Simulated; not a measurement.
# Cu4S6Sn2, a composed functional: a self-consistent calculation at fixed positions

Program: an electronic-structure code (development build), plane waves with its own PAW datasets. The cell matches entry 1526187 of the Crystallography Open Database, at 1.024 times its volume per atom.

## Input

Lengths are in Å, energies in eV and positions fractional. Keys for the starting density, mixing and convergence are left out.

```yaml
crystal:
  lattice:
    - [3.35327012, 5.81492219, 0.0]
    - [3.35327012, -5.81492219, 0.0]
    - [2.23056726, 0.0, -6.3375646]
  atoms:
    - { symbol: Cu, position: [0.243, 0.7304, 0.5016] }
    - { symbol: Cu, position: [0.7304, 0.243, 0.0016] }
    - { symbol: Cu, position: [0.3872, 0.5622, 0.0181] }
    - { symbol: Cu, position: [0.5622, 0.3872, 0.5181] }
    - { symbol: S, position: [0.7767, 0.9323, 0.8877] }
    - { symbol: S, position: [0.9323, 0.7767, 0.3877] }
    - { symbol: S, position: [0.5968, 0.121, 0.3821] }
    - { symbol: S, position: [0.121, 0.5968, 0.8821] }
    - { symbol: S, position: [0.4684, 0.2874, 0.8815] }
    - { symbol: S, position: [0.2874, 0.4684, 0.3815] }
    - { symbol: Sn, position: [0.0898, 0.9102, 0.0] }
    - { symbol: Sn, position: [0.9102, 0.0898, 0.5] }
kpoints:
  mp_grid: { grid: [3, 3, 3], shift: [0.5, 0.5, 0.5] }
magnetization:
  spin_polarized: false
scf:
  occupations: { method: fermi_dirac }
  lower_state_search: "off"
hamiltonian:
  pseudopotentials: { kind: paw }
  xc: { exchange: r2scan, correlation: pbesol }
basis:
  ecutwfc: 500
```

## Result

- Free energy: -44095.9107 eV per cell, -3674.6592 eV per atom (its zero depends on the PAW datasets)
- Energy extrapolated to zero smearing: -44095.9073 eV per cell
- Valence electrons: 140
- k-points at the start of the run: 10
- Spin: not polarised

Electrons near each atom are the smooth valence density's integral over a sphere (radii in Å: Cu 1.40, S 1.32, Sn 1.40). The spheres may overlap, only waves up to 11 Å⁻¹ are summed, and the values aren't ionic charges.

| Atom | Electrons |
|---|---|
| Cu 1 | 18.67 |
| Cu 2 | 18.67 |
| Cu 3 | 18.67 |
| Cu 4 | 18.67 |
| S 5 | 5.46 |
| S 6 | 5.46 |
| S 7 | 5.47 |
| S 8 | 5.47 |
| S 9 | 5.54 |
| S 10 | 5.54 |
| Sn 11 | 12.31 |
| Sn 12 | 12.31 |

Long-wave Fourier components of the smooth valence density, as its integral over the cell times exp(-iG·r), in electrons:

| h k l | d, Å | Re | Im |
|---|---|---|---|
| 1 -1 0 | 5.815 | -9.30 | 0.00 |
| 1 0 0 | 5.557 | -12.6 | -4.38 |
| 0 1 0 | 5.557 | -12.6 | -4.38 |
| 0 1 1 | 4.956 | 1.71 | -5.05 |
| 1 0 1 | 4.956 | -1.71 | 5.05 |
| 1 -1 1 | 4.285 | 3.17 | 8.65 |
| 1 -1 -1 | 4.285 | -3.17 | 8.65 |
| 1 0 -1 | 3.680 | 1.73 | 5.59 |
| 0 1 -1 | 3.680 | -1.73 | -5.59 |
| 2 -1 0 | 3.305 | 5.72 | 2.82 |
| 1 -2 0 | 3.305 | 5.72 | -2.82 |
| 0 1 2 | 3.181 | -12.5 | 1.37 |
| 1 0 2 | 3.181 | -12.5 | 1.37 |
| 0 0 2 | 3.169 | 77.8 | 9.87 |

This state isn't known to be the ground state.
